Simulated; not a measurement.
# V2In2Li2, a composed functional: a self-consistent calculation at fixed positions

Program: an electronic-structure code (development build), plane waves with its own PAW datasets. The cell is a known structure type with other elements put in, at an estimated volume. It was generated, and needn't be a real material.

## Input

Lengths are in Å, energies in eV and positions fractional. Keys for the starting density, mixing and convergence are left out.

```yaml
crystal:
  lattice:
    - [4.311641, 0.0, 0.0]
    - [-2.15582, 3.733994, 0.0]
    - [0.0, 0.0, 7.934574]
  atoms:
    - { symbol: V, position: [0.0, 0.0, 0.0], spin: -2.0 }
    - { symbol: V, position: [0.0, 0.0, 0.5], spin: 2.0 }
    - { symbol: In, position: [0.6667, 0.3333, 0.25] }
    - { symbol: In, position: [0.3334, 0.6667, 0.75] }
    - { symbol: Li, position: [0.3333, 0.6667, 0.25] }
    - { symbol: Li, position: [0.6666, 0.3333, 0.75] }
kpoints:
  mp_grid: { grid: [5, 5, 3], shift: [0, 0, 0] }
magnetization:
  spin_polarized: true
scf:
  occupations: { method: fermi_dirac, width: 0.0251 }
hamiltonian:
  pseudopotentials: { kind: paw }
  xc: { exchange: pbe, correlation: pbe, exx: { coeff: 0.125 } }
basis:
  ecutwfc: 420
```

## Result

- Free energy: -17429.0661 eV per cell, -2904.8443 eV per atom (its zero depends on the PAW datasets)
- Energy extrapolated to zero smearing: -17429.0659 eV per cell
- Valence electrons: 58
- k-points at the start of the run: 24
- Spin: collinear
- Total spin moment of the cell: about 0.1 μB

Electrons near each atom are the smooth valence density's integral over a sphere (radii in Å: V 1.40, In 1.40, Li 1.40). The spheres may overlap, only waves up to 11 Å⁻¹ are summed, and the values aren't ionic charges. The spin moments are the program's own, from other spheres that don't overlap.

| Atom | Electrons | Spin moment, μB |
|---|---|---|
| V 1 | 11.62 | -2.95 |
| V 2 | 11.62 | 2.98 |
| In 3 | 11.51 | 0.00 |
| In 4 | 11.51 | 0.00 |
| Li 5 | 2.95 | 0.00 |
| Li 6 | 2.95 | 0.00 |

Long-wave Fourier components of the smooth valence density, as its integral over the cell times exp(-iG·r), in electrons:

| h k l | d, Å | Re | Im |
|---|---|---|---|
| 0 0 2 | 3.967 | -3.22 | 0.00 |
| 0 1 0 | 3.734 | 8.01 | 0.00 |
| 1 -1 0 | 3.734 | 8.00 | 0.00 |
| 1 0 0 | 3.734 | 8.00 | 0.00 |
| 0 1 1 | 3.379 | -11.0 | 0.00 |
| 0 1 -1 | 3.379 | 11.0 | 0.00 |
| 1 0 1 | 3.379 | 11.0 | -0.01 |
| 1 0 -1 | 3.379 | -11.0 | 0.01 |
| 1 -1 1 | 3.379 | -11.0 | 0.01 |
| 1 -1 -1 | 3.379 | 11.0 | -0.01 |
| 0 1 2 | 2.719 | 23.9 | 0.00 |
| 0 1 -2 | 2.719 | 24.0 | 0.00 |
| 1 -1 2 | 2.719 | 23.9 | 0.00 |
| 1 -1 -2 | 2.719 | 24.0 | 0.00 |

This state isn't known to be the ground state.
